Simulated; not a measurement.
# Co8V2Pr2, a composed functional: a self-consistent calculation at fixed positions

Program: an electronic-structure code (development build), plane waves with its own PAW datasets. The cell is a known structure type with other elements put in, at an estimated volume. It was generated, and needn't be a real material.

## Input

Lengths are in Å, energies in eV and positions fractional. Keys for the starting density, mixing and convergence are left out.

```yaml
crystal:
  lattice:
    - [5.335105, 0.0, 0.0]
    - [-2.667553, 4.620339, 0.0]
    - [0.0, 0.0, 7.180189]
  atoms:
    - { symbol: Co, position: [0.3333, 0.6667, 0.0] }
    - { symbol: Co, position: [0.6666, 0.3333, 0.0] }
    - { symbol: V, position: [0.3333, 0.6667, 0.5] }
    - { symbol: V, position: [0.6666, 0.3333, 0.5] }
    - { symbol: Co, position: [0.5, 0.0, 0.286] }
    - { symbol: Co, position: [0.5, 0.5, 0.286] }
    - { symbol: Co, position: [0.0, 0.5, 0.286] }
    - { symbol: Co, position: [0.0, 0.5, 0.714] }
    - { symbol: Co, position: [0.5, 0.5, 0.714] }
    - { symbol: Co, position: [0.5, 0.0, 0.714] }
    - { symbol: Pr, position: [0.0, 0.0, 0.0] }
    - { symbol: Pr, position: [0.0, 0.0, 0.5] }
kpoints:
  mp_grid: { grid: [4, 4, 3], shift: [0.0, 0.0, 0.5] }
magnetization:
  spin_polarized: false
scf:
  occupations: { method: fermi_dirac }
  lower_state_search: "off"
hamiltonian:
  pseudopotentials: { kind: paw }
  xc: { exchange: { rpbe: 0.82, slater: 0.18 }, correlation: vwn5 }
basis:
  ecutwfc: 420
```

## Result

- Free energy: -60924.9298 eV per cell, -5077.0775 eV per atom (its zero depends on the PAW datasets)
- Energy extrapolated to zero smearing: -60924.3303 eV per cell
- Valence electrons: 188
- k-points at the start of the run: 14
- Spin: not polarised

Electrons near each atom are the smooth valence density's integral over a sphere (radii in Å: Co 1.39, V 1.40, Pr 1.40). The spheres may overlap, only waves up to 11 Å⁻¹ are summed, and the values aren't ionic charges.

| Atom | Electrons |
|---|---|
| Co 1 | 16.58 |
| Co 2 | 16.58 |
| V 3 | 13.46 |
| V 4 | 13.46 |
| Co 5 | 17.11 |
| Co 6 | 17.11 |
| Co 7 | 17.11 |
| Co 8 | 17.11 |
| Co 9 | 17.11 |
| Co 10 | 17.11 |
| Pr 11 | 10.38 |
| Pr 12 | 10.70 |

Long-wave Fourier components of the smooth valence density, as its integral over the cell times exp(-iG·r), in electrons:

| h k l | d, Å | Re | Im |
|---|---|---|---|
| 0 0 1 | 7.180 | -13.3 | 0.00 |
| 0 1 0 | 4.620 | -37.6 | 0.00 |
| 1 0 0 | 4.620 | -37.6 | -0.01 |
| 1 -1 0 | 4.620 | -37.6 | -0.01 |
| 0 1 1 | 3.885 | 2.04 | 0.00 |
| 0 1 -1 | 3.885 | 2.04 | 0.00 |
| 1 -1 1 | 3.885 | 2.04 | 0.00 |
| 1 -1 -1 | 3.885 | 2.04 | 0.00 |
| 1 0 1 | 3.885 | 2.04 | 0.00 |
| 1 0 -1 | 3.885 | 2.04 | 0.00 |
| 0 0 2 | 3.590 | -13.5 | 0.00 |
| 0 1 2 | 2.835 | 12.1 | 0.00 |
| 0 1 -2 | 2.835 | 12.1 | 0.00 |
| 1 -1 2 | 2.835 | 12.1 | -0.01 |

This state isn't known to be the ground state.
